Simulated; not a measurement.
# Ga4Eu2, PBE: a self-consistent calculation at fixed positions

Program: an electronic-structure code (development build), plane waves with its own PAW datasets. The cell matches entry 1524294 of the Crystallography Open Database, at 1.028 times its volume per atom.

## Input

Lengths are in Å, energies in eV and positions fractional. Keys for the starting density, mixing and convergence are left out.

```yaml
crystal:
  lattice:
    - [4.38499113, 0.0, 4.56160182]
    - [-2.19249557, 3.79751333, 0.0]
    - [4.38499113, 0.0, -4.56160182]
  atoms:
    - { symbol: Ga, position: [0.41665, 0.6667, 0.91665] }
    - { symbol: Ga, position: [0.91665, 0.6667, 0.41665] }
    - { symbol: Ga, position: [0.0833, 0.3333, 0.5833] }
    - { symbol: Ga, position: [0.5833, 0.3333, 0.0833] }
    - { symbol: Eu, position: [0.0, 0.0, 0.0] }
    - { symbol: Eu, position: [0.5, 0.0, 0.5] }
kpoints:
  mp_grid: { grid: [3, 5, 3], shift: [0.5, 0.5, 0.5] }
magnetization:
  spin_polarized: true
scf:
  occupations: { method: fermi_dirac }
hamiltonian:
  pseudopotentials: { kind: paw }
  xc: pbe
basis:
  ecutwfc: 420
```

## Result

- Free energy: -32668.4298 eV per cell, -5444.7383 eV per atom (its zero depends on the PAW datasets)
- Energy extrapolated to zero smearing: -32668.2990 eV per cell
- Valence electrons: 86
- k-points at the start of the run: 16
- Spin: collinear
- Total spin moment of the cell: about 14.1 μB

Electrons near each atom are the smooth valence density's integral over a sphere (radii in Å: Ga 1.40, Eu 1.40). The spheres may overlap, only waves up to 11 Å⁻¹ are summed, and the values aren't ionic charges. The spin moments are the program's own, from other spheres that don't overlap.

| Atom | Electrons | Spin moment, μB |
|---|---|---|
| Ga 1 | 12.07 | -0.01 |
| Ga 2 | 12.07 | -0.01 |
| Ga 3 | 12.07 | -0.01 |
| Ga 4 | 12.07 | -0.01 |
| Eu 5 | 14.70 | 6.78 |
| Eu 6 | 14.70 | 6.78 |

Long-wave Fourier components of the smooth valence density, as its integral over the cell times exp(-iG·r), in electrons:

| h k l | d, Å | Re | Im |
|---|---|---|---|
| 1 0 -1 | 4.562 | -18.0 | 0.00 |
| 1 -1 1 | 3.797 | 2.63 | -0.01 |
| 1 0 1 | 3.797 | 2.62 | -0.01 |
| 0 1 0 | 3.797 | 2.64 | 0.00 |
| 0 1 -2 | 2.918 | 36.8 | -0.01 |
| 2 -1 0 | 2.918 | 36.8 | 0.01 |
| 0 0 2 | 2.918 | 36.8 | 0.01 |
| 2 0 0 | 2.918 | 36.8 | 0.01 |
| 1 1 -1 | 2.918 | 36.8 | 0.00 |
| 1 -1 -1 | 2.918 | 36.8 | 0.00 |
| 2 0 -2 | 2.281 | 44.9 | 0.00 |
| 2 -1 2 | 2.192 | 43.3 | 0.02 |
| 1 -2 1 | 2.192 | 43.3 | 0.01 |
| 1 1 1 | 2.192 | 43.3 | 0.01 |

This state isn't known to be the ground state.
